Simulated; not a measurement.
# Cs3Se2O8H, PBE: a self-consistent calculation at fixed positions

Program: an electronic-structure code (development build), plane waves with its own PAW datasets. The cell is a crystal's, with a point defect. It was generated, and needn't be a real material.

## Input

Lengths are in Å, energies in eV and positions fractional. Keys for the starting density, mixing and convergence are left out.

```yaml
crystal:
  lattice:
    - [5.247758, 3.507349, -0.066459]
    - [5.118946, -3.287561, -0.288427]
    - [3.325295, -0.206416, -8.153242]
  atoms:
    - { symbol: Cs, position: [0.001632, 0.001095, 0.003016] }
    - { symbol: Cs, position: [0.202762, 0.199821, 0.396586] }
    - { symbol: Cs, position: [0.803588, 0.797349, 0.606715] }
    - { symbol: Se, position: [0.433469, 0.425249, 0.765071] }
    - { symbol: O, position: [0.565803, 0.583663, 0.234943] }
    - { symbol: O, position: [0.701796, 0.273763, 0.307169] }
    - { symbol: O, position: [0.726971, 0.303562, 0.693392] }
    - { symbol: O, position: [0.303066, 0.719236, 0.689528] }
    - { symbol: Se, position: [0.270523, 0.695896, 0.3103] }
    - { symbol: O, position: [0.389339, 0.398635, 0.97723] }
    - { symbol: O, position: [0.611886, 0.607563, 0.023074] }
    - { symbol: O, position: [0.286654, 0.285021, 0.734355] }
    - { symbol: O, position: [0.706339, 0.709163, 0.26497] }
    - { symbol: H, position: [0.508091, 0.485979, 0.005246] }
kpoints:
  mp_grid: { grid: [3, 4, 3], shift: [0.0, 0.5, 0.5] }
magnetization:
  spin_polarized: false
scf:
  occupations: { method: fermi_dirac }
  lower_state_search: "off"
hamiltonian:
  pseudopotentials: { kind: paw }
  xc: pbe
basis:
  ecutwfc: 420
```

## Result

- Free energy: -32492.2743 eV per cell, -2320.8767 eV per atom (its zero depends on the PAW datasets)
- Energy extrapolated to zero smearing: -32492.2095 eV per cell
- Valence electrons: 108
- k-points at the start of the run: 18
- Spin: not polarised

Electrons near each atom are the smooth valence density's integral over a sphere (radii in Å: Cs 1.40, Se 1.40, O 0.95, H 0.66). The spheres may overlap, only waves up to 11 Å⁻¹ are summed, and the values aren't ionic charges.

| Atom | Electrons |
|---|---|
| Cs 1 | 6.71 |
| Cs 2 | 6.72 |
| Cs 3 | 6.69 |
| Se 4 | 17.96 |
| O 5 | 5.63 |
| O 6 | 5.36 |
| O 7 | 5.68 |
| O 8 | 5.81 |
| Se 9 | 15.53 |
| O 10 | 5.75 |
| O 11 | 5.47 |
| O 12 | 5.79 |
| O 13 | 5.47 |
| H 14 | 0.81 |

Long-wave Fourier components of the smooth valence density, as its integral over the cell times exp(-iG·r), in electrons:

| h k l | d, Å | Re | Im |
|---|---|---|---|
| 0 0 1 | 8.021 | -2.88 | 0.59 |
| 1 0 0 | 5.682 | -25.4 | -12.2 |
| 0 1 0 | 5.350 | -27.3 | 4.17 |
| 0 1 1 | 5.190 | 15.6 | -8.30 |
| 1 0 1 | 5.117 | -0.97 | -3.30 |
| 1 1 1 | 5.087 | -12.5 | -2.57 |
| 1 1 0 | 4.726 | 30.4 | 7.48 |
| 1 0 -1 | 4.270 | -9.76 | 8.99 |
| 0 0 2 | 4.010 | -29.7 | 6.08 |
| 1 1 2 | 3.966 | -18.6 | -0.89 |
| 0 1 -1 | 3.958 | -23.7 | 1.71 |
| 0 1 2 | 3.769 | 23.8 | -4.51 |
| 1 0 2 | 3.616 | 31.6 | 5.74 |
| 1 1 -1 | 3.492 | 20.4 | 1.83 |

This state isn't known to be the ground state.
